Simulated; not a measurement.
# CaF6Ti, RPBE: a self-consistent calculation at fixed positions

Program: an electronic-structure code (development build), plane waves with its own PAW datasets. The cell is strained, with displaced atoms. It was generated, and needn't be a real material.

## Input

Lengths are in Å, energies in eV and positions fractional. Keys for the starting density, mixing and convergence are left out.

```yaml
crystal:
  lattice:
    - [2.789164, 1.776953, 4.703298]
    - [-2.824602, 1.82384, 4.708422]
    - [-2.766278, -5.127479, -0.085924]
  atoms:
    - { symbol: Ca, position: [0.995997, 0.493292, 0.499423] }
    - { symbol: F, position: [0.46326, 0.723906, 0.223851] }
    - { symbol: F, position: [0.971283, 0.225642, 0.728717] }
    - { symbol: F, position: [0.945537, 0.232979, 0.233248] }
    - { symbol: F, position: [0.521661, 0.276584, 0.773685] }
    - { symbol: F, position: [0.047142, 0.775916, 0.749662] }
    - { symbol: F, position: [0.04411, 0.761096, 0.279788] }
    - { symbol: Ti, position: [0.994284, 0.005557, 0.998654] }
kpoints:
  mp_grid: { grid: [5, 4, 4], shift: [0.0, 0.0, 0.5] }
magnetization:
  spin_polarized: false
scf:
  occupations: { method: fermi_dirac }
  lower_state_search: "off"
hamiltonian:
  pseudopotentials: { kind: paw }
  xc: rpbe
basis:
  ecutwfc: 420
```

## Result

- Free energy: -9198.9383 eV per cell, -1149.8673 eV per atom (its zero depends on the PAW datasets)
- Energy extrapolated to zero smearing: -9198.9383 eV per cell
- Valence electrons: 64
- k-points at the start of the run: 40
- Spin: not polarised

Electrons near each atom are the smooth valence density's integral over a sphere (radii in Å: Ca 1.40, F 0.96, Ti 1.40). The spheres may overlap, only waves up to 11 Å⁻¹ are summed, and the values aren't ionic charges.

| Atom | Electrons |
|---|---|
| Ca 1 | 8.78 |
| F 2 | 6.74 |
| F 3 | 6.72 |
| F 4 | 6.76 |
| F 5 | 6.74 |
| F 6 | 6.73 |
| F 7 | 6.70 |
| Ti 8 | 11.70 |

Long-wave Fourier components of the smooth valence density, as its integral over the cell times exp(-iG·r), in electrons:

| h k l | d, Å | Re | Im |
|---|---|---|---|
| 0 0 1 | 4.779 | 2.24 | 0.17 |
| 0 1 0 | 4.705 | 2.67 | -0.57 |
| 1 1 0 | 4.674 | 16.1 | -0.30 |
| 1 0 -1 | 4.644 | -0.57 | 0.17 |
| 1 1 -1 | 4.221 | 27.0 | -0.08 |
| 1 0 0 | 4.016 | 26.9 | -0.43 |
| 0 1 1 | 3.985 | 26.7 | 0.03 |
| 0 1 -1 | 2.949 | 1.51 | -1.61 |
| 1 0 -2 | 2.907 | 1.73 | 1.41 |
| 1 2 0 | 2.888 | 3.05 | 0.74 |
| 2 1 -1 | 2.871 | 0.56 | -0.18 |
| 1 1 1 | 2.852 | 2.90 | -0.82 |
| 1 -1 -1 | 2.807 | 1.55 | -0.76 |
| 1 1 -2 | 2.548 | -2.70 | -0.04 |

This state isn't known to be the ground state.
